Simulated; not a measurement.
# Co3B2Ce, PBE: a self-consistent calculation at fixed positions

Program: an electronic-structure code (development build), plane waves with its own PAW datasets. The cell is strained, with displaced atoms. It was generated, and needn't be a real material.

## Input

Lengths are in Å, energies in eV and positions fractional. Keys for the starting density, mixing and convergence are left out.

```yaml
crystal:
  lattice:
    - [5.14067919, -0.04922544, 0.00872946]
    - [-2.61297003, 4.51387264, 0.03894543]
    - [0.00524009, 0.03002002, 3.08378276]
  atoms:
    - { symbol: Co, position: [0.49509075, 0.99639046, 0.50107711] }
    - { symbol: Co, position: [0.49500329, 0.49059546, 0.50753439] }
    - { symbol: Co, position: [0.02899122, 0.50165649, 0.5072135] }
    - { symbol: B, position: [0.34810781, 0.69146206, 0.02146608] }
    - { symbol: B, position: [0.68693078, 0.34787602, 0.99038197] }
    - { symbol: Ce, position: [0.00355566, 0.99976614, 0.99022817] }
kpoints:
  mp_grid: { grid: [4, 4, 6], shift: [0.0, 0.5, 0.0] }
magnetization:
  spin_polarized: false
scf:
  occupations: { method: fermi_dirac }
  lower_state_search: "off"
hamiltonian:
  pseudopotentials: { kind: paw }
  xc: pbe
basis:
  ecutwfc: 420
```

## Result

- Free energy: -22268.4625 eV per cell, -3711.4104 eV per atom (its zero depends on the PAW datasets)
- Energy extrapolated to zero smearing: -22268.3922 eV per cell
- Valence electrons: 69
- k-points at the start of the run: 48
- Spin: not polarised

Electrons near each atom are the smooth valence density's integral over a sphere (radii in Å: Co 1.39, B 1.15, Ce 1.40). The spheres may overlap, only waves up to 11 Å⁻¹ are summed, and the values aren't ionic charges.

| Atom | Electrons |
|---|---|
| Co 1 | 17.20 |
| Co 2 | 17.09 |
| Co 3 | 17.21 |
| B 4 | 2.94 |
| B 5 | 2.81 |
| Ce 6 | 9.51 |

Long-wave Fourier components of the smooth valence density, as its integral over the cell times exp(-iG·r), in electrons:

| h k l | d, Å | Re | Im |
|---|---|---|---|
| 1 -1 0 | 4.498 | -9.23 | 1.78 |
| 0 1 0 | 4.488 | -9.10 | -0.12 |
| 1 0 0 | 4.424 | -9.42 | -3.54 |
| 0 0 1 | 3.083 | -30.7 | 1.46 |
| 1 -2 0 | 2.608 | -6.36 | -0.44 |
| 2 -1 0 | 2.570 | -5.60 | 4.08 |
| 0 1 1 | 2.565 | 14.1 | -0.35 |
| 1 1 0 | 2.565 | -6.18 | 2.06 |
| 1 -1 -1 | 2.551 | 13.4 | -1.85 |
| 1 0 1 | 2.545 | 13.8 | 2.99 |
| 1 -1 1 | 2.535 | 13.5 | -1.43 |
| 0 1 -1 | 2.519 | 13.4 | 1.19 |
| 1 0 -1 | 2.515 | 13.8 | 2.66 |
| 2 -2 0 | 2.249 | 32.5 | -4.11 |

This state isn't known to be the ground state.
